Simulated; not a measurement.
# Ho2K4P4, PBE: a self-consistent calculation at fixed positions

Program: an electronic-structure code (development build), plane waves with its own PAW datasets. The cell is a known structure type with other elements put in, at an estimated volume. It was generated, and needn't be a real material.

## Input

Lengths are in Å, energies in eV and positions fractional. Keys for the starting density, mixing and convergence are left out.

```yaml
crystal:
  lattice:
    - [2.30714558, 6.92143673, -5.59820351]
    - [4.61429115, 0.0, 0.0]
    - [-2.30714558, 2.30714558, 5.59820351]
  atoms:
    - { symbol: Ho, position: [0.0, 0.0, 0.0] }
    - { symbol: Ho, position: [0.5, 0.0, 0.5] }
    - { symbol: K, position: [0.125, 0.25, 0.625] }
    - { symbol: K, position: [0.625, 0.25, 0.125] }
    - { symbol: K, position: [0.375, 0.75, 0.875] }
    - { symbol: K, position: [0.875, 0.75, 0.375] }
    - { symbol: P, position: [0.312, 0.376, 0.064] }
    - { symbol: P, position: [0.812, 0.376, 0.564] }
    - { symbol: P, position: [0.188, 0.624, 0.436] }
    - { symbol: P, position: [0.688, 0.624, 0.936] }
kpoints:
  mp_grid: { grid: [2, 4, 3], shift: [0.0, 0.5, 0.0] }
magnetization:
  spin_polarized: true
scf:
  occupations: { method: gaussian, width: 0.0326 }
hamiltonian:
  pseudopotentials: { kind: paw }
  xc: pbe
basis:
  ecutwfc: 420
```

## Result

- Free energy: -31807.6821 eV per cell, -3180.7682 eV per atom (its zero depends on the PAW datasets)
- Energy extrapolated to zero smearing: -31807.6792 eV per cell
- Valence electrons: 98
- k-points at the start of the run: 12
- Spin: collinear
- Total spin moment of the cell: about 8.2 μB

Electrons near each atom are the smooth valence density's integral over a sphere (radii in Å: Ho 1.40, K 1.40, P 1.39). The spheres may overlap, only waves up to 11 Å⁻¹ are summed, and the values aren't ionic charges. The spin moments are the program's own, from other spheres that don't overlap.

| Atom | Electrons | Spin moment, μB |
|---|---|---|
| Ho 1 | 18.72 | 3.47 |
| Ho 2 | 18.72 | 3.47 |
| K 3 | 8.18 | 0.03 |
| K 4 | 8.18 | 0.03 |
| K 5 | 8.18 | 0.03 |
| K 6 | 8.18 | 0.03 |
| P 7 | 4.39 | 0.11 |
| P 8 | 4.39 | 0.11 |
| P 9 | 4.39 | 0.11 |
| P 10 | 4.39 | 0.11 |

Long-wave Fourier components of the smooth valence density, as its integral over the cell times exp(-iG·r), in electrons:

| h k l | d, Å | Re | Im |
|---|---|---|---|
| 1 0 -1 | 5.598 | 6.58 | 0.00 |
| 1 0 1 | 4.266 | 23.5 | 0.00 |
| 2 0 0 | 4.266 | 23.5 | 0.00 |
| 0 1 0 | 4.266 | 23.5 | 0.00 |
| 1 1 -1 | 4.266 | 23.5 | 0.00 |
| 1 -1 1 | 3.263 | 15.1 | 0.00 |
| 2 1 0 | 3.263 | 15.1 | 0.00 |
| 0 0 2 | 2.902 | 31.5 | 0.00 |
| 3 0 -1 | 2.902 | 31.5 | 0.00 |
| 1 -1 -1 | 2.902 | 31.5 | 0.00 |
| 2 1 -2 | 2.902 | 31.5 | 0.00 |
| 1 1 1 | 2.819 | 45.0 | 0.00 |
| 0 1 -2 | 2.819 | 45.0 | 0.00 |
| 2 -1 0 | 2.819 | 45.0 | 0.00 |

This state isn't known to be the ground state. An open f shell has many self-consistent states, and a run often ends in a higher one.
